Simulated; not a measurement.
# Be2, LDA: a self-consistent calculation at fixed positions

Program: an electronic-structure code (development build), plane waves with its own PAW datasets. The cell matches entry 9017314 of the Crystallography Open Database, at 0.999 times its volume per atom.

## Input

Lengths are in Å, energies in eV and positions fractional. Keys for the starting density, mixing and convergence are left out.

```yaml
crystal:
  lattice:
    - [2.28453566, 0.0, 0.0]
    - [-1.14226783, 1.97846806, 0.0]
    - [0.0, 0.0, 3.58300123]
  atoms:
    - { symbol: Be, position: [0.33333, 0.66667, 0.25] }
    - { symbol: Be, position: [0.66666, 0.33333, 0.75] }
kpoints:
  mp_grid: { grid: [9, 9, 5], shift: [0.0, 0.0, 0.5] }
magnetization:
  spin_polarized: false
scf:
  occupations: { method: fermi_dirac, width: 0.0223 }
  lower_state_search: "off"
hamiltonian:
  pseudopotentials: { kind: paw }
  xc: lda
basis:
  ecutwfc: 420
```

## Result

- Free energy: -176.4574 eV per cell, -88.2287 eV per atom (its zero depends on the PAW datasets)
- Energy extrapolated to zero smearing: -176.4570 eV per cell
- Valence electrons: 4
- k-points at the start of the run: 36
- Spin: not polarised

Electrons near each atom are the smooth valence density's integral over a sphere (radii in Å: Be 1.31). The spheres may overlap, only waves up to 11 Å⁻¹ are summed, and the values aren't ionic charges.

| Atom | Electrons |
|---|---|
| Be 1 | 2.34 |
| Be 2 | 2.34 |

Long-wave Fourier components of the smooth valence density, as its integral over the cell times exp(-iG·r), in electrons:

| h k l | d, Å | Re | Im |
|---|---|---|---|
| 1 0 0 | 1.978 | -0.09 | 0.00 |
| 0 1 0 | 1.978 | -0.09 | 0.00 |
| 1 -1 0 | 1.978 | -0.09 | 0.00 |
| 0 0 2 | 1.792 | 0.05 | 0.00 |
| 1 0 1 | 1.732 | 0.08 | 0.00 |
| 1 0 -1 | 1.732 | -0.08 | 0.00 |
| 1 -1 1 | 1.732 | -0.08 | 0.00 |
| 1 -1 -1 | 1.732 | 0.08 | 0.00 |
| 0 1 1 | 1.732 | -0.08 | 0.00 |
| 0 1 -1 | 1.732 | 0.08 | 0.00 |
| 0 1 2 | 1.328 | -0.04 | 0.00 |
| 0 1 -2 | 1.328 | -0.04 | 0.00 |
| 1 0 2 | 1.328 | -0.04 | 0.00 |
| 1 0 -2 | 1.328 | -0.04 | 0.00 |

This state isn't known to be the ground state.
